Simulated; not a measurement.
# LuSn3, r2SCAN: a self-consistent calculation at fixed positions

Program: an electronic-structure code (development build), plane waves with its own PAW datasets. The cell is a known structure type with other elements put in, then strained and with its atoms displaced. It was generated, and needn't be a real material.

## Input

Lengths are in Å, energies in eV and positions fractional. Keys for the starting density, mixing and convergence are left out.

```yaml
crystal:
  lattice:
    - [4.580099, -0.024613, 0.019627]
    - [-0.024613, 4.491324, -0.075023]
    - [0.019627, -0.075023, 4.379185]
  atoms:
    - { symbol: Lu, position: [0.002432, 0.028102, 0.003003] }
    - { symbol: Sn, position: [0.916228, 0.497252, 0.477809] }
    - { symbol: Sn, position: [0.528444, 0.979766, 0.489085] }
    - { symbol: Sn, position: [0.510553, 0.509235, 0.99492] }
kpoints:
  mp_grid: { grid: [4, 4, 4], shift: [0.0, 0.5, 0.0] }
magnetization:
  spin_polarized: false
scf:
  occupations: { method: fermi_dirac, width: 0.0651 }
  lower_state_search: "off"
hamiltonian:
  pseudopotentials: { kind: paw }
  xc: r2scan
basis:
  ecutwfc: 500
```

## Result

- Free energy: -32859.7946 eV per cell, -8214.9487 eV per atom (its zero depends on the PAW datasets)
- Energy extrapolated to zero smearing: -32859.7816 eV per cell
- Valence electrons: 67
- k-points at the start of the run: 32
- Spin: not polarised

Electrons near each atom are the smooth valence density's integral over a sphere (radii in Å: Lu 1.40, Sn 1.40). The spheres may overlap, only waves up to 11 Å⁻¹ are summed, and the values aren't ionic charges.

| Atom | Electrons |
|---|---|
| Lu 1 | 22.93 |
| Sn 2 | 12.47 |
| Sn 3 | 12.44 |
| Sn 4 | 12.41 |

Long-wave Fourier components of the smooth valence density, as the integral over the cell of the density times exp(-iG·r), in electrons:

| h k l | d, Å | Re | Im |
|---|---|---|---|
| 1 0 0 | 4.580 | 8.70 | 7.70 |
| 0 1 0 | 4.489 | 9.55 | -1.87 |
| 0 0 1 | 4.377 | 9.96 | -2.25 |
| 1 -1 0 | 3.223 | 10.4 | 1.23 |
| 1 1 0 | 3.189 | 9.96 | -8.44 |
| 0 1 -1 | 3.188 | 8.89 | -3.57 |
| 1 0 1 | 3.178 | 10.9 | -6.54 |
| 1 0 -1 | 3.151 | 9.46 | -4.35 |
| 0 1 1 | 3.082 | 8.68 | -3.52 |
| 1 -1 1 | 2.634 | 35.6 | 5.09 |
| 1 1 -1 | 2.600 | 36.1 | -1.84 |
| 1 -1 -1 | 2.559 | 35.2 | 2.47 |
| 1 1 1 | 2.556 | 34.5 | 0.66 |
| 2 0 0 | 2.290 | 29.1 | 2.00 |

This state isn't known to be the ground state.
